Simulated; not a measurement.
# Os2Pt, PBEsol: a self-consistent calculation at fixed positions

Program: an electronic-structure code (development build), plane waves with its own PAW datasets. The cell is a known structure type with other elements put in, at an estimated volume. It was generated, and needn't be a real material.

## Input

Lengths are in Å, energies in eV and positions fractional. Keys for the starting density, mixing and convergence are left out.

```yaml
crystal:
  lattice:
    - [4.3064769, 0.0, 0.0]
    - [-2.15323845, 3.72952165, 0.0]
    - [0.0, 0.0, 2.72230873]
  atoms:
    - { symbol: Os, position: [0.3333, 0.6667, 0.5], spin: 2, spin_axis: [-0.11356, -0.8758, -0.46912] }
    - { symbol: Os, position: [0.6666, 0.3333, 0.5], spin: 2, spin_axis: [-0.74771, 0.02743, -0.66345] }
    - { symbol: Pt, position: [0.0, 0.0, 0.0] }
kpoints:
  mp_grid: { grid: [5, 5, 7], shift: [0.0, 0.0, 0.5] }
magnetization:
  noncollinear: true
  spin_orbit: false
scf:
  occupations: { method: fermi_dirac }
hamiltonian:
  pseudopotentials: { kind: paw }
  xc: pbesol
basis:
  ecutwfc: 420
```

## Result

- Free energy: -34884.5563 eV per cell, -11628.1854 eV per atom (its zero depends on the PAW datasets)
- Energy extrapolated to zero smearing: -34884.4910 eV per cell
- Valence electrons: 50
- k-points at the start of the run: 36
- Spin: spinor wavefunctions, with every site's spin moment under 0.01 μB

Electrons near each atom are the smooth valence density's integral over a sphere (radii in Å: Os 1.40, Pt 1.40). The spheres may overlap, only waves up to 11 Å⁻¹ are summed, and the values aren't ionic charges.

| Atom | Electrons |
|---|---|
| Os 1 | 15.17 |
| Os 2 | 15.17 |
| Pt 3 | 17.23 |

Long-wave Fourier components of the smooth valence density, as its integral over the cell times exp(-iG·r), in electrons:

| h k l | d, Å | Re | Im |
|---|---|---|---|
| 0 1 0 | 3.729 | 1.89 | 0.00 |
| 1 0 0 | 3.729 | 1.89 | 0.00 |
| 1 -1 0 | 3.729 | 1.89 | 0.00 |
| 0 0 1 | 2.722 | -6.42 | 0.00 |
| 0 1 1 | 2.199 | 13.4 | 0.00 |
| 0 1 -1 | 2.199 | 13.4 | 0.00 |
| 1 0 1 | 2.199 | 13.4 | 0.00 |
| 1 0 -1 | 2.199 | 13.4 | 0.00 |
| 1 -1 1 | 2.199 | 13.4 | 0.00 |
| 1 -1 -1 | 2.199 | 13.4 | 0.00 |
| 1 1 0 | 2.153 | 18.7 | 0.00 |
| 1 -2 0 | 2.153 | 18.7 | 0.00 |
| 2 -1 0 | 2.153 | 18.7 | 0.01 |
| 0 2 0 | 1.865 | 1.30 | 0.00 |

This state isn't known to be the ground state.
